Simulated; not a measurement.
# Ni2Cs2S4, PBEsol +U with spin-orbit coupling: a self-consistent calculation at fixed positions

Program: an electronic-structure code (development build), plane waves with its own PAW datasets. The cell is a known structure type with other elements put in, at an estimated volume. It was generated, and needn't be a real material.

## Input

Lengths are in Å, energies in eV and positions fractional. Keys for the starting density, mixing and convergence are left out.

```yaml
crystal:
  lattice:
    - [3.626729, 5.964964, 0.0]
    - [3.626729, -5.964964, 0.0]
    - [2.253054, 0.0, -5.307856]
  atoms:
    - { symbol: Ni, position: [0.9967, 0.0033, 0.75], spin: 2, spin_axis: [0.39073, 0.0, -0.9205] }
    - { symbol: Ni, position: [0.0033, 0.9967, 0.25], spin: -2, spin_axis: [0.39073, 0.0, -0.9205] }
    - { symbol: Cs, position: [0.3547, 0.6453, 0.75] }
    - { symbol: Cs, position: [0.6453, 0.3547, 0.25] }
    - { symbol: S, position: [0.28, 0.08, 0.908] }
    - { symbol: S, position: [0.92, 0.72, 0.592] }
    - { symbol: S, position: [0.72, 0.92, 0.092] }
    - { symbol: S, position: [0.08, 0.28, 0.408] }
kpoints:
  mp_grid: { grid: [3, 3, 4], shift: [0.0, 0.0, 0.0] }
magnetization:
  noncollinear: true
  spin_orbit: true
scf:
  occupations: { method: fermi_dirac }
hamiltonian:
  pseudopotentials: { kind: paw_fr }
  xc: pbesol
  hubbard:
    projectors: all-electron-ortho-atomic
    sites: [{ species: Ni, l: d, u_eff: 2.22 }]
basis:
  ecutwfc: 420
```

## Result

- Free energy: -26332.8479 eV per cell, -3291.6060 eV per atom (its zero depends on the PAW datasets)
- Energy extrapolated to zero smearing: -26332.8007 eV per cell
- Valence electrons: 78
- k-points at the start of the run: 24
- Spin: spinor wavefunctions
- Total spin moment of the cell: about (0.0, 0.0, 0.0) μB

Electrons near each atom are the smooth valence density's integral over a sphere (radii in Å: Ni 1.38, Cs 1.40, S 1.32). The spheres may overlap, only waves up to 11 Å⁻¹ are summed, and the values aren't ionic charges. The spin moments are the program's own, under a smooth weight round each atom that overlaps its neighbours', so an atom can show some of a neighbour's spin and they needn't add up to the total.

| Atom | Electrons | Spin moment (x, y, z), μB |
|---|---|---|
| Ni 1 | 17.88 | 0.35, 0.00, -0.83 |
| Ni 2 | 17.88 | -0.35, 0.00, 0.83 |
| Cs 3 | 6.67 | 0.00, 0.00, 0.00 |
| Cs 4 | 6.67 | 0.00, 0.00, 0.00 |
| S 5 | 5.27 | 0.00, 0.00, 0.00 |
| S 6 | 5.27 | 0.00, 0.00, 0.00 |
| S 7 | 5.27 | 0.00, 0.00, 0.00 |
| S 8 | 5.27 | 0.00, 0.00, 0.00 |

Eigenvalues of the Hubbard occupation matrices (spin and orbital together):

- Ni 1 3d: 0.59 0.62 0.69 0.93 0.94 0.94 0.96 0.98 0.99 0.99
- Ni 2 3d: 0.59 0.62 0.69 0.93 0.94 0.94 0.96 0.98 0.99 0.99

Long-wave Fourier components of the smooth valence density, as its integral over the cell times exp(-iG·r), in electrons:

| h k l | d, Å | Re | Im |
|---|---|---|---|
| 1 -1 0 | 5.965 | 35.9 | 0.00 |
| 0 1 0 | 5.826 | 31.8 | 0.00 |
| 1 0 0 | 5.826 | 31.8 | 0.00 |
| 0 1 1 | 4.828 | -2.75 | 0.00 |
| 1 0 1 | 4.828 | 2.75 | 0.00 |
| 1 -1 1 | 3.965 | -2.35 | 0.00 |
| 1 -1 -1 | 3.965 | 2.35 | 0.00 |
| 1 -2 0 | 3.417 | 33.6 | 0.00 |
| 2 -1 0 | 3.417 | 33.6 | 0.00 |
| 0 1 -1 | 3.390 | 12.7 | 0.00 |
| 1 0 -1 | 3.390 | -12.7 | 0.00 |
| 1 1 0 | 3.338 | 27.8 | 0.00 |
| 1 -2 -1 | 3.176 | 4.78 | 0.00 |
| 2 -1 1 | 3.176 | -4.78 | 0.00 |

This state isn't known to be the ground state.
